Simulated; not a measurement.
# HoCl, PBE: a self-consistent calculation at fixed positions

Program: an electronic-structure code (development build), plane waves with its own PAW datasets. The system is an isolated atom, molecule or cluster in a periodic box.

## Input

Lengths are in Å, energies in eV and positions fractional. Keys for the starting density, mixing and convergence are left out.

```yaml
crystal:
  lattice:
    - [10.09859, 0.0, 0.0]
    - [0.0, 11.431301, 0.0]
    - [0.0, 0.0, 7.729679]
  atoms:
    - { symbol: Ho, position: [0.527686, 0.148554, 0.647387] }
    - { symbol: Cl, position: [0.362854, 0.852191, 0.462288] }
kpoints:
  mp_grid: { grid: [1, 1, 1], shift: [0.0, 0.0, 0.0] }
magnetization:
  spin_polarized: false
scf:
  occupations: { method: fermi_dirac }
  lower_state_search: "off"
hamiltonian:
  pseudopotentials: { kind: paw }
  xc: pbe
basis:
  ecutwfc: 420
```

## Result

- Free energy: -12395.2195 eV per cell, -6197.6098 eV per atom (its zero depends on the PAW datasets)
- Energy extrapolated to zero smearing: -12394.7685 eV per cell
- Valence electrons: 28
- k-points at the start of the run: 1
- Spin: not polarised

Electrons near each atom are the smooth valence density's integral over a sphere (radii in Å: Ho 1.40, Cl 1.28). The spheres may overlap, only waves up to 11 Å⁻¹ are summed, and the values aren't ionic charges.

| Atom | Electrons |
|---|---|
| Ho 1 | 18.79 |
| Cl 2 | 6.06 |

Long-wave Fourier components of the smooth valence density, as its integral over the cell times exp(-iG·r), in electrons:

| h k l | d, Å | Re | Im |
|---|---|---|---|
| 0 1 0 | 11.431 | 16.0 | -10.1 |
| 1 0 0 | 10.099 | -23.8 | -1.97 |
| 0 0 1 | 7.730 | -17.8 | 13.5 |
| 1 1 0 | 7.568 | -6.93 | 10.3 |
| 1 -1 0 | 7.568 | -20.3 | -12.5 |
| 0 1 1 | 6.403 | 2.66 | 11.6 |
| 0 1 -1 | 6.403 | -23.1 | -3.88 |
| 1 0 1 | 6.138 | 11.1 | -10.6 |
| 1 0 -1 | 6.138 | 18.3 | 16.0 |
| 0 2 0 | 5.716 | -6.93 | -11.2 |
| 1 1 1 | 5.408 | -10.4 | -10.3 |
| 1 1 -1 | 5.408 | 17.4 | 2.71 |
| 1 -1 1 | 5.408 | 23.2 | -1.91 |
| 1 -1 -1 | 5.408 | 3.63 | 15.7 |

This state isn't known to be the ground state.
